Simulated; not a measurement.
# Ni4Si2O8, PBE: a self-consistent calculation at fixed positions

Program: an electronic-structure code (development build), plane waves with its own PAW datasets. The cell matches entry 9005828 of the Crystallography Open Database, at 1.045 times its volume per atom.

## Input

Lengths are in Å, energies in eV and positions fractional. Keys for the starting density, mixing and convergence are left out.

```yaml
crystal:
  lattice:
    - [0.0, 4.10433217, 4.10433217]
    - [4.10433217, 0.0, 4.10433217]
    - [4.10433217, 4.10433217, 0.0]
  atoms:
    - { symbol: Ni, position: [0.625, 0.625, 0.625] }
    - { symbol: Ni, position: [0.125, 0.625, 0.625] }
    - { symbol: Ni, position: [0.625, 0.625, 0.125] }
    - { symbol: Ni, position: [0.625, 0.125, 0.625] }
    - { symbol: Si, position: [0.0, 0.0, 0.0] }
    - { symbol: Si, position: [0.25, 0.25, 0.25] }
    - { symbol: O, position: [0.368, 0.368, 0.368] }
    - { symbol: O, position: [0.354, 0.882, 0.882] }
    - { symbol: O, position: [0.368, 0.368, 0.896] }
    - { symbol: O, position: [0.882, 0.354, 0.882] }
    - { symbol: O, position: [0.896, 0.368, 0.368] }
    - { symbol: O, position: [0.882, 0.882, 0.882] }
    - { symbol: O, position: [0.368, 0.896, 0.368] }
    - { symbol: O, position: [0.882, 0.882, 0.354] }
kpoints:
  mp_grid: { grid: [4, 4, 4], shift: [0.0, 0.0, 0.0] }
magnetization:
  spin_polarized: true
scf:
  occupations: { method: fermi_dirac }
hamiltonian:
  pseudopotentials: { kind: paw }
  xc: pbe
basis:
  ecutwfc: 420
```

## Result

- Free energy: -29171.0927 eV per cell, -2083.6495 eV per atom (its zero depends on the PAW datasets)
- Energy extrapolated to zero smearing: -29171.0899 eV per cell
- Valence electrons: 128
- k-points at the start of the run: 36 (the crystal's symmetry wasn't imposed)
- Spin: collinear
- Total spin moment of the cell: about -8.0 μB

Electrons near each atom are the smooth valence density's integral over a sphere (radii in Å: Ni 1.38, Si 1.40, O 0.95). The spheres may overlap, only waves up to 11 Å⁻¹ are summed, and the values aren't ionic charges. The spin moments are the program's own, from other spheres that don't overlap.

| Atom | Electrons | Spin moment, μB |
|---|---|---|
| Ni 1 | 17.50 | -1.58 |
| Ni 2 | 17.50 | -1.58 |
| Ni 3 | 17.50 | -1.58 |
| Ni 4 | 17.50 | -1.58 |
| Si 5 | 6.40 | -0.01 |
| Si 6 | 6.40 | -0.01 |
| O 7 | 5.78 | -0.16 |
| O 8 | 5.78 | -0.16 |
| O 9 | 5.78 | -0.16 |
| O 10 | 5.78 | -0.16 |
| O 11 | 5.78 | -0.16 |
| O 12 | 5.78 | -0.16 |
| O 13 | 5.78 | -0.16 |
| O 14 | 5.78 | -0.16 |

Long-wave Fourier components of the smooth valence density, as its integral over the cell times exp(-iG·r), in electrons:

| h k l | d, Å | Re | Im |
|---|---|---|---|
| 0 0 1 | 4.739 | -18.0 | 18.0 |
| 0 1 0 | 4.739 | -18.0 | 18.0 |
| 1 0 0 | 4.739 | -18.0 | 18.0 |
| 1 1 1 | 4.739 | -18.0 | -18.0 |
| 0 1 -1 | 2.902 | 1.84 | 0.00 |
| 1 0 -1 | 2.902 | 1.84 | 0.00 |
| 1 1 2 | 2.902 | 1.84 | 0.00 |
| 1 2 1 | 2.902 | 1.84 | 0.00 |
| 1 -1 0 | 2.902 | 1.84 | 0.00 |
| 2 1 1 | 2.902 | 1.84 | 0.00 |
| 0 1 2 | 2.475 | 18.2 | 18.2 |
| 0 2 1 | 2.475 | 18.2 | 18.2 |
| 1 0 2 | 2.475 | 18.2 | 18.2 |
| 1 1 -1 | 2.475 | 18.2 | -18.2 |

This state isn't known to be the ground state.
